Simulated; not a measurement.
# Na3SO4F, PBE0: a self-consistent calculation at fixed positions

Program: an electronic-structure code (development build), plane waves with its own PAW datasets. The cell matches entry 9000296 of the Crystallography Open Database, at 1.020 times its volume per atom.

## Input

Lengths are in Å, energies in eV and positions fractional. Keys for the starting density, mixing and convergence are left out.

```yaml
crystal:
  lattice:
    - [4.877599, 0.0, 0.0]
    - [-0.153213, 4.875193, 0.0]
    - [-0.153213, -0.158104, 4.872627]
  atoms:
    - { symbol: Na, position: [0.5, 0.5, 0.0] }
    - { symbol: Na, position: [0.0, 0.5, 0.5] }
    - { symbol: Na, position: [0.5, 0.0, 0.5] }
    - { symbol: S, position: [0.496, 0.496, 0.496] }
    - { symbol: O, position: [0.315, 0.315, 0.315] }
    - { symbol: O, position: [0.671, 0.671, 0.325] }
    - { symbol: O, position: [0.325, 0.671, 0.671] }
    - { symbol: O, position: [0.671, 0.325, 0.671] }
    - { symbol: F, position: [0.0, 0.0, 0.0] }
kpoints:
  mp_grid: { grid: [2, 2, 2], shift: [0, 0, 0] }
magnetization:
  spin_polarized: false
scf:
  occupations: { method: fermi_dirac, width: 0.1176 }
hamiltonian:
  pseudopotentials: { kind: paw }
  xc: pbe0
basis:
  ecutwfc: 420
```

## Result

The hybrid ran on the mesh above. Its free energy and density were then corrected to a 4×4×4 mesh, by adding the change that a PBE run showed between the two meshes.

- Free energy: -8438.7774 eV per cell, -937.6419 eV per atom (its zero depends on the PAW datasets)
- Valence electrons: 64
- k-points at the start of the run: 4
- Spin: not polarised

Electrons near each atom are the smooth valence density's integral over a sphere (radii in Å: Na 1.40, S 1.32, O 0.95, F 0.96). The spheres may overlap, only waves up to 11 Å⁻¹ are summed, and the values aren't ionic charges.

| Atom | Electrons |
|---|---|
| Na 1 | 9.37 |
| Na 2 | 9.37 |
| Na 3 | 9.37 |
| S 4 | 10.40 |
| O 5 | 6.04 |
| O 6 | 6.06 |
| O 7 | 6.06 |
| O 8 | 6.06 |
| F 9 | 6.67 |

Long-wave Fourier components of the smooth valence density, as the integral over the cell of the density times exp(-iG·r), in electrons:

| h k l | d, Å | Re | Im |
|---|---|---|---|
| 0 0 1 | 4.873 | -14.8 | -0.36 |
| 0 1 0 | 4.873 | -14.8 | -0.36 |
| 1 0 0 | 4.873 | -14.8 | -0.36 |
| 0 1 -1 | 3.503 | 6.18 | 0.00 |
| 1 0 -1 | 3.503 | 6.18 | 0.00 |
| 1 -1 0 | 3.503 | 6.18 | 0.00 |
| 0 1 1 | 3.391 | 5.51 | -0.14 |
| 1 0 1 | 3.391 | 5.51 | -0.14 |
| 1 1 0 | 3.391 | 5.51 | -0.14 |
| 1 -1 1 | 2.844 | 21.7 | -12.4 |
| 1 1 -1 | 2.844 | 21.7 | -12.4 |
| 1 -1 -1 | 2.844 | 21.7 | 12.4 |
| 1 1 1 | 2.726 | 20.3 | 12.4 |
| 0 0 2 | 2.436 | 15.5 | -0.44 |

This state isn't known to be the ground state.
